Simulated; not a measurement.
# PrScAg2, PBE: a self-consistent calculation at fixed positions

Program: an electronic-structure code (development build), plane waves with its own PAW datasets. The cell is a known structure type with other elements put in, then strained and with its atoms displaced. It was generated, and needn't be a real material.

## Input

Lengths are in Å, energies in eV and positions fractional. Keys for the starting density, mixing and convergence are left out.

```yaml
crystal:
  lattice:
    - [4.045023, -0.001107, -0.00034]
    - [-2.02347, 3.511994, 0.000745]
    - [-2.023437, 1.172215, 7.196971]
  atoms:
    - { symbol: Pr, position: [0.023965, 0.034641, 5.2e-05], spin: 2.0 }
    - { symbol: Sc, position: [0.521752, 0.464667, 0.522823] }
    - { symbol: Ag, position: [0.257884, 0.774074, 0.704188] }
    - { symbol: Ag, position: [0.805838, 0.253948, 0.276725] }
kpoints:
  mp_grid: { grid: [5, 5, 3], shift: [0.5, 0.0, 0.5] }
magnetization:
  spin_polarized: true
scf:
  occupations: { method: fermi_dirac, width: 0.0104 }
hamiltonian:
  pseudopotentials: { kind: paw }
  xc: pbe
basis:
  ecutwfc: 420
```

## Result

- Free energy: -24251.1450 eV per cell, -6062.7862 eV per atom (its zero depends on the PAW datasets)
- Energy extrapolated to zero smearing: -24251.1425 eV per cell
- Valence electrons: 62
- k-points at the start of the run: 38
- Spin: collinear
- Total spin moment of the cell: about 2.7 μB

Electrons near each atom are the smooth valence density's integral over a sphere (radii in Å: Pr 1.40, Sc 1.40, Ag 1.40). The spheres may overlap, only waves up to 11 Å⁻¹ are summed, and the values aren't ionic charges. The spin moments are the program's own, from other spheres that don't overlap.

| Atom | Electrons | Spin moment, μB |
|---|---|---|
| Pr 1 | 10.42 | 2.29 |
| Sc 2 | 9.48 | 0.01 |
| Ag 3 | 18.22 | 0.01 |
| Ag 4 | 18.13 | 0.01 |

Long-wave Fourier components of the smooth valence density, as its integral over the cell times exp(-iG·r), in electrons:

| h k l | d, Å | Re | Im |
|---|---|---|---|
| 0 0 1 | 7.197 | -6.64 | 0.91 |
| 0 0 2 | 3.598 | -11.4 | -5.10 |
| 0 1 0 | 3.466 | 1.52 | -3.15 |
| 1 -1 -1 | 3.461 | 0.27 | 1.85 |
| 1 0 0 | 3.459 | 3.83 | -0.87 |
| 0 1 1 | 3.340 | -13.7 | -0.12 |
| 1 -1 0 | 3.334 | -13.5 | 0.99 |
| 1 0 -1 | 3.333 | -12.9 | 6.06 |
| 0 1 -1 | 2.943 | 34.5 | -2.52 |
| 1 -1 -2 | 2.941 | 35.0 | -5.61 |
| 1 0 1 | 2.939 | 34.1 | -5.72 |
| 0 1 2 | 2.725 | 7.92 | -0.37 |
| 1 -1 1 | 2.721 | 9.78 | 2.61 |
| 1 0 -2 | 2.721 | 5.76 | -3.82 |

This state isn't known to be the ground state. An open f shell has many self-consistent states, and a run often ends in a higher one.
